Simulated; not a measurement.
# SeO2La2, a composed functional: a self-consistent calculation at fixed positions

Program: an electronic-structure code (development build), plane waves with its own PAW datasets. The cell is a known structure type with other elements put in, then strained and with its atoms displaced. It was generated, and needn't be a real material.

## Input

Lengths are in Å, energies in eV and positions fractional. Keys for the starting density, mixing and convergence are left out.

```yaml
crystal:
  lattice:
    - [1.980185, 3.257795, 0.00464]
    - [-1.999431, 3.268906, 0.071904]
    - [-0.116046, 0.076242, 6.801616]
  atoms:
    - { symbol: Se, position: [0.936418, 0.014322, 0.015088] }
    - { symbol: O, position: [0.324269, 0.343893, 0.640629] }
    - { symbol: O, position: [0.701596, 0.669006, 0.363861] }
    - { symbol: La, position: [0.307509, 0.33546, 0.29553] }
    - { symbol: La, position: [0.663007, 0.691851, 0.731596] }
kpoints:
  mp_grid: { grid: [5, 5, 3], shift: [0.0, 0.5, 0.5] }
magnetization:
  spin_polarized: false
scf:
  occupations: { method: fermi_dirac }
  lower_state_search: "off"
hamiltonian:
  pseudopotentials: { kind: paw }
  xc:
    exchange: { pbe: { weight: 1.0, kappa: 0.677, mu: 0.2511 } }
    correlation: { pbe: { weight: 1.0, beta: 0.0409 } }
basis:
  ecutwfc: 420
```

## Result

- Free energy: -19223.6473 eV per cell, -3844.7295 eV per atom (its zero depends on the PAW datasets)
- Energy extrapolated to zero smearing: -19223.6473 eV per cell
- Valence electrons: 50
- k-points at the start of the run: 38
- Spin: not polarised

Electrons near each atom are the smooth valence density's integral over a sphere (radii in Å: Se 1.40, O 0.95, La 1.40). The spheres may overlap, only waves up to 11 Å⁻¹ are summed, and the values aren't ionic charges.

| Atom | Electrons |
|---|---|
| Se 1 | 15.36 |
| O 2 | 5.76 |
| O 3 | 5.78 |
| La 4 | 8.53 |
| La 5 | 8.43 |

Long-wave Fourier components of the smooth valence density, as the integral over the cell of the density times exp(-iG·r), in electrons:

| h k l | d, Å | Re | Im |
|---|---|---|---|
| 0 0 1 | 6.797 | 3.87 | -1.02 |
| 0 1 0 | 3.404 | 2.31 | -0.51 |
| 0 0 2 | 3.399 | 1.02 | -0.61 |
| 1 0 0 | 3.389 | 2.86 | 4.51 |
| 1 1 0 | 3.263 | -0.49 | 4.21 |
| 0 1 1 | 3.095 | 13.6 | -1.40 |
| 1 0 -1 | 3.054 | 13.6 | 7.00 |
| 1 0 1 | 3.012 | 12.7 | 2.44 |
| 0 1 -1 | 2.995 | 16.1 | 0.11 |
| 1 1 1 | 2.968 | 15.8 | 2.06 |
| 1 1 -1 | 2.916 | 13.9 | 2.81 |
| 0 1 2 | 2.456 | 7.17 | -3.21 |
| 1 0 -2 | 2.420 | 15.5 | 4.86 |
| 1 1 2 | 2.381 | 17.1 | -0.11 |

This state isn't known to be the ground state.
